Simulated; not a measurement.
# TeTa, r2SCAN: a self-consistent calculation at fixed positions

Program: an electronic-structure code (development build), plane waves with its own PAW datasets. The cell is a known structure type with other elements put in, at an estimated volume. It was generated, and needn't be a real material.

## Input

Lengths are in Å, energies in eV and positions fractional. Keys for the starting density, mixing and convergence are left out.

```yaml
crystal:
  lattice:
    - [0.0, 3.132858, 3.132858]
    - [3.132858, 0.0, 3.132858]
    - [3.132858, 3.132858, 0.0]
  atoms:
    - { symbol: Te, position: [0.0, 0.0, 0.0] }
    - { symbol: Ta, position: [0.25, 0.25, 0.25] }
kpoints:
  mp_grid: { grid: [5, 5, 5], shift: [0.0, 0.0, 0.0] }
magnetization:
  spin_polarized: false
scf:
  occupations: { method: fermi_dirac }
  lower_state_search: "off"
hamiltonian:
  pseudopotentials: { kind: paw }
  xc: r2scan
basis:
  ecutwfc: 500
```

## Result

- Free energy: -16937.1830 eV per cell, -8468.5915 eV per atom (its zero depends on the PAW datasets)
- Energy extrapolated to zero smearing: -16937.1206 eV per cell
- Valence electrons: 29
- k-points at the start of the run: 10
- Spin: not polarised

Electrons near each atom are the smooth valence density's integral over a sphere (radii in Å: Te 1.40, Ta 1.40). The spheres may overlap, only waves up to 11 Å⁻¹ are summed, and the values aren't ionic charges.

| Atom | Electrons |
|---|---|
| Te 1 | 14.38 |
| Ta 2 | 11.11 |

Long-wave Fourier components of the smooth valence density, as its integral over the cell times exp(-iG·r), in electrons:

| h k l | d, Å | Re | Im |
|---|---|---|---|
| 0 0 1 | 3.618 | 10.8 | -7.88 |
| 0 1 0 | 3.618 | 10.8 | -7.88 |
| 1 0 0 | 3.618 | 10.8 | -7.88 |
| 1 1 1 | 3.618 | 10.8 | 7.88 |
| 0 1 1 | 3.133 | 2.88 | 0.00 |
| 1 0 1 | 3.133 | 2.88 | 0.00 |
| 1 1 0 | 3.133 | 2.88 | 0.00 |
| 0 1 -1 | 2.215 | 11.1 | 0.00 |
| 1 0 -1 | 2.215 | 11.1 | 0.00 |
| 1 1 2 | 2.215 | 11.1 | 0.00 |
| 1 -1 0 | 2.215 | 11.1 | 0.00 |
| 1 2 1 | 2.215 | 11.1 | 0.00 |
| 2 1 1 | 2.215 | 11.1 | 0.00 |
| 0 1 2 | 1.889 | 5.43 | 3.07 |

This state isn't known to be the ground state.
